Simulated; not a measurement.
# MnCl3, r2SCAN: a self-consistent calculation at fixed positions

Program: an electronic-structure code (development build), plane waves with its own PAW datasets. The system is an isolated atom, molecule or cluster in a periodic box.

## Input

Lengths are in Å, energies in eV and positions fractional. Keys for the starting density, mixing and convergence are left out.

```yaml
crystal:
  lattice:
    - [9.412944, 0.0, 0.0]
    - [0.0, 11.728306, 0.0]
    - [0.0, 0.0, 11.764121]
  atoms:
    - { symbol: Mn, position: [0.566045216, 0.459726684, 0.516700934] }
    - { symbol: Cl, position: [0.56408562, 0.651715081, 0.582282092] }
    - { symbol: Cl, position: [0.433954784, 0.454433687, 0.347224592] }
    - { symbol: Cl, position: [0.444369095, 0.348284919, 0.652775408] }
kpoints:
  mp_grid: { grid: [1, 1, 1], shift: [0.0, 0.0, 0.0] }
magnetization:
  spin_polarized: false
scf:
  occupations: { method: fermi_dirac }
  lower_state_search: "off"
hamiltonian:
  pseudopotentials: { kind: paw }
  xc: r2scan
basis:
  ecutwfc: 500
```

## Result

- Free energy: -7153.7192 eV per cell, -1788.4298 eV per atom (its zero depends on the PAW datasets)
- Energy extrapolated to zero smearing: -7153.5455 eV per cell
- Valence electrons: 36
- k-points at the start of the run: 1
- Spin: not polarised

Electrons near each atom are the smooth valence density's integral over a sphere (radii in Å: Mn 1.40, Cl 1.28). The spheres may overlap, only waves up to 11 Å⁻¹ are summed, and the values aren't ionic charges.

| Atom | Electrons |
|---|---|
| Mn 1 | 13.89 |
| Cl 2 | 6.08 |
| Cl 3 | 6.09 |
| Cl 4 | 6.08 |

Long-wave Fourier components of the smooth valence density, as its integral over the cell times exp(-iG·r), in electrons:

| h k l | d, Å | Re | Im |
|---|---|---|---|
| 0 0 1 | 11.764 | -27.8 | 4.86 |
| 0 1 0 | 11.728 | -28.1 | -5.41 |
| 1 0 0 | 9.413 | -31.2 | 3.18 |
| 0 1 1 | 8.306 | 22.8 | 1.61 |
| 0 1 -1 | 8.306 | 21.7 | 4.16 |
| 1 0 1 | 7.350 | 22.1 | -9.05 |
| 1 0 -1 | 7.350 | 26.3 | -0.45 |
| 1 1 0 | 7.341 | 21.3 | 1.89 |
| 1 -1 0 | 7.341 | 27.6 | -7.79 |
| 1 1 1 | 6.228 | -16.1 | 1.14 |
| 1 1 -1 | 6.228 | -19.2 | 1.97 |
| 1 -1 1 | 6.228 | -18.5 | 9.62 |
| 1 -1 -1 | 6.228 | -23.9 | 4.01 |
| 0 0 2 | 5.882 | 11.8 | -7.79 |

A later search on this cell and these settings reached a state 3.0 meV per atom lower, so the state above isn't the ground state.
